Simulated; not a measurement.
# Ba2Mg8Ge6, r2SCAN: a self-consistent calculation at fixed positions

Program: an electronic-structure code (development build), plane waves with its own PAW datasets. The cell is a slab in vacuum. It was generated, and needn't be a real material.

## Input

Lengths are in Å, energies in eV and positions fractional. Keys for the starting density, mixing and convergence are left out.

```yaml
crystal:
  lattice:
    - [4.468926, 0.0, 0.0]
    - [-0.096643, 8.492192, 0.0]
    - [0.0, 0.0, 23.88485452]
  atoms:
    - { symbol: Ba, position: [0.977885, 0.984476, 0.35587405] }
    - { symbol: Ba, position: [0.973178, 0.974352, 0.54442888] }
    - { symbol: Mg, position: [0.49912, 0.332215, 0.37664667] }
    - { symbol: Mg, position: [0.498156, 0.320984, 0.54151102] }
    - { symbol: Mg, position: [0.973381, 0.289104, 0.45103941] }
    - { symbol: Mg, position: [0.980426, 0.316537, 0.64055452] }
    - { symbol: Mg, position: [0.507937, 0.674965, 0.36321352] }
    - { symbol: Mg, position: [0.545561, 0.678499, 0.54916744] }
    - { symbol: Mg, position: [0.979214, 0.679676, 0.44886871] }
    - { symbol: Mg, position: [0.962982, 0.653071, 0.63818249] }
    - { symbol: Ge, position: [0.01848, 0.479518, 0.36715381] }
    - { symbol: Ge, position: [0.022917, 0.476606, 0.55540819] }
    - { symbol: Ge, position: [0.485283, 0.146341, 0.4511967] }
    - { symbol: Ge, position: [0.512724, 0.138717, 0.64412595] }
    - { symbol: Ge, position: [0.444692, 0.841152, 0.45441893] }
    - { symbol: Ge, position: [0.492799, 0.843493, 0.63359021] }
kpoints:
  mp_grid: { grid: [4, 2, 1], shift: [0.5, 0.0, 0.0] }
magnetization:
  spin_polarized: false
scf:
  occupations: { method: fermi_dirac }
  lower_state_search: "off"
hamiltonian:
  pseudopotentials: { kind: paw }
  xc: r2scan
efield:
  axis: 3
  dipole_correction: true
  amplitude: 0.129
basis:
  ecutwfc: 500
```

## Result

- Free energy: -53157.9673 eV per cell, -3322.3730 eV per atom (its zero depends on the PAW datasets)
- Energy extrapolated to zero smearing: -53157.8505 eV per cell
- Valence electrons: 184
- k-points at the start of the run: 4
- Spin: not polarised

Electrons near each atom are the smooth valence density's integral over a sphere (radii in Å: Ba 1.40, Mg 1.40, Ge 1.40). The spheres may overlap, only waves up to 11 Å⁻¹ are summed, and the values aren't ionic charges.

| Atom | Electrons |
|---|---|
| Ba 1 | 7.37 |
| Ba 2 | 7.46 |
| Mg 3 | 9.18 |
| Mg 4 | 9.08 |
| Mg 5 | 9.21 |
| Mg 6 | 9.00 |
| Mg 7 | 8.97 |
| Mg 8 | 9.11 |
| Mg 9 | 9.10 |
| Mg 10 | 8.99 |
| Ge 11 | 13.11 |
| Ge 12 | 13.21 |
| Ge 13 | 13.26 |
| Ge 14 | 12.86 |
| Ge 15 | 13.16 |
| Ge 16 | 13.00 |

Long-wave Fourier components of the smooth valence density, as the integral over the cell of the density times exp(-iG·r), in electrons:

| h k l | d, Å | Re | Im |
|---|---|---|---|
| 0 0 1 | 23.885 | -146 | 2.81 |
| 0 0 2 | 11.942 | 59.9 | -1.44 |
| 0 1 0 | 8.492 | -10.9 | -1.22 |
| 0 1 1 | 8.002 | 9.31 | 9.15 |
| 0 1 -1 | 8.002 | 8.64 | -7.16 |
| 0 0 3 | 7.962 | 19.3 | -4.77 |
| 0 1 2 | 6.921 | -2.24 | -7.92 |
| 0 1 -2 | 6.921 | -5.08 | 6.78 |
| 0 0 4 | 5.971 | -48.6 | 11.9 |
| 0 1 3 | 5.808 | -7.91 | -4.51 |
| 0 1 -3 | 5.808 | 0.85 | 5.36 |
| 0 1 4 | 4.885 | 14.7 | 22.1 |
| 0 1 -4 | 4.885 | 4.05 | -23.6 |
| 0 0 5 | 4.777 | 27.4 | -14.3 |

This state isn't known to be the ground state.
